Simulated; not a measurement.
# SmB6, r2SCAN: a self-consistent calculation at fixed positions

Program: an electronic-structure code (development build), plane waves with its own PAW datasets. The cell is a known structure type with other elements put in, then strained and with its atoms displaced. It was generated, and needn't be a real material.

## Input

Lengths are in Å, energies in eV and positions fractional. Keys for the starting density, mixing and convergence are left out.

```yaml
crystal:
  lattice:
    - [4.019113, -0.032909, 0.039824]
    - [-0.032909, 4.35643, 0.114478]
    - [0.039824, 0.114478, 4.343299]
  atoms:
    - { symbol: Sm, position: [0.007381, 0.980402, 0.97405] }
    - { symbol: B, position: [0.210237, 0.489326, 0.516177] }
    - { symbol: B, position: [0.481627, 0.224114, 0.488151] }
    - { symbol: B, position: [0.794305, 0.517513, 0.531245] }
    - { symbol: B, position: [0.481717, 0.745434, 0.514461] }
    - { symbol: B, position: [0.49347, 0.540453, 0.179094] }
    - { symbol: B, position: [0.501903, 0.487674, 0.790613] }
kpoints:
  mp_grid: { grid: [5, 4, 4], shift: [0.0, 0.5, 0.0] }
magnetization:
  spin_polarized: false
scf:
  occupations: { method: fermi_dirac, width: 0.02 }
hamiltonian:
  pseudopotentials: { kind: paw }
  xc: r2scan
basis:
  ecutwfc: 500
```

## Result

- Free energy: -9193.9175 eV per cell, -1313.4168 eV per atom (its zero depends on the PAW datasets)
- Energy extrapolated to zero smearing: -9193.9134 eV per cell
- Valence electrons: 34
- k-points at the start of the run: 40
- Spin: not polarised

Electrons near each atom are the smooth valence density's integral over a sphere (radii in Å: Sm 1.40, B 1.15). The spheres may overlap, only waves up to 11 Å⁻¹ are summed, and the values aren't ionic charges.

| Atom | Electrons |
|---|---|
| Sm 1 | 13.63 |
| B 2 | 3.93 |
| B 3 | 3.31 |
| B 4 | 3.68 |
| B 5 | 3.80 |
| B 6 | 3.24 |
| B 7 | 3.81 |

Long-wave Fourier components of the smooth valence density, as the integral over the cell of the density times exp(-iG·r), in electrons:

| h k l | d, Å | Re | Im |
|---|---|---|---|
| 0 1 0 | 4.351 | 3.28 | 1.92 |
| 0 0 1 | 4.338 | 4.27 | 2.71 |
| 1 0 0 | 4.018 | 4.07 | -1.05 |
| 0 1 1 | 3.157 | 10.8 | 1.94 |
| 0 1 -1 | 2.994 | 10.2 | 0.32 |
| 1 0 1 | 2.977 | 9.47 | 1.34 |
| 1 -1 0 | 2.977 | 10.5 | -1.14 |
| 1 1 0 | 2.928 | 10.0 | 0.41 |
| 1 0 -1 | 2.919 | 9.48 | -1.36 |
| 1 1 1 | 2.485 | 8.49 | 1.68 |
| 1 -1 -1 | 2.479 | 7.60 | -2.38 |
| 1 -1 1 | 2.430 | 8.30 | 0.06 |
| 1 1 -1 | 2.373 | 8.03 | -0.70 |
| 0 2 0 | 2.176 | 7.08 | 0.85 |

This state isn't known to be the ground state. Spin polarisation was switched off, and a magnetic state may lie much lower.
